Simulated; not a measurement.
# Si2, r2SCAN: a self-consistent calculation at fixed positions

Program: an electronic-structure code (development build), plane waves with its own PAW datasets. The system is an isolated atom, molecule or cluster in a periodic box.

## Input

Lengths are in Å, energies in eV and positions fractional. Keys for the starting density, mixing and convergence are left out.

```yaml
crystal:
  lattice:
    - [10.680385, 0.0, 0.0]
    - [0.0, 11.933119, 0.0]
    - [0.0, 0.0, 9.808945]
  atoms:
    - { symbol: Si, position: [0.654547, 0.648279, 0.362009] }
    - { symbol: Si, position: [0.74135, 0.527997, 0.272145] }
kpoints:
  mp_grid: { grid: [1, 1, 1], shift: [0.0, 0.0, 0.0] }
magnetization:
  spin_polarized: false
scf:
  occupations: { method: fermi_dirac }
  lower_state_search: "off"
hamiltonian:
  pseudopotentials: { kind: paw }
  xc: r2scan
basis:
  ecutwfc: 500
```

## Result

- Free energy: -1271.1204 eV per cell, -635.5602 eV per atom (its zero depends on the PAW datasets)
- Energy extrapolated to zero smearing: -1270.9757 eV per cell
- Valence electrons: 8
- k-points at the start of the run: 1
- Spin: not polarised

Electrons near each atom are the smooth valence density's integral over a sphere (radii in Å: Si 1.40). The spheres may overlap, only waves up to 11 Å⁻¹ are summed, and the values aren't ionic charges.

| Atom | Electrons |
|---|---|
| Si 1 | 3.18 |
| Si 2 | 3.18 |

Long-wave Fourier components of the smooth valence density, as its integral over the cell times exp(-iG·r), in electrons:

| h k l | d, Å | Re | Im |
|---|---|---|---|
| 0 1 0 | 11.933 | -5.84 | 3.61 |
| 1 0 0 | 10.680 | -2.23 | 6.56 |
| 0 0 1 | 9.809 | -2.77 | -6.18 |
| 1 1 0 | 7.958 | -1.46 | -6.35 |
| 1 -1 0 | 7.958 | 4.17 | -3.44 |
| 0 1 1 | 7.577 | 4.36 | 2.95 |
| 0 1 -1 | 7.577 | -0.84 | -6.33 |
| 1 0 1 | 7.224 | 6.24 | -0.59 |
| 1 0 -1 | 7.224 | -4.01 | -3.72 |
| 1 1 1 | 6.180 | -4.29 | 3.25 |
| 1 1 -1 | 6.180 | 5.56 | 1.10 |
| 1 -1 1 | 6.180 | -4.85 | -2.40 |
| 1 -1 -1 | 6.180 | 1.00 | 3.63 |
| 0 2 0 | 5.967 | 1.92 | -3.85 |

This state isn't known to be the ground state.
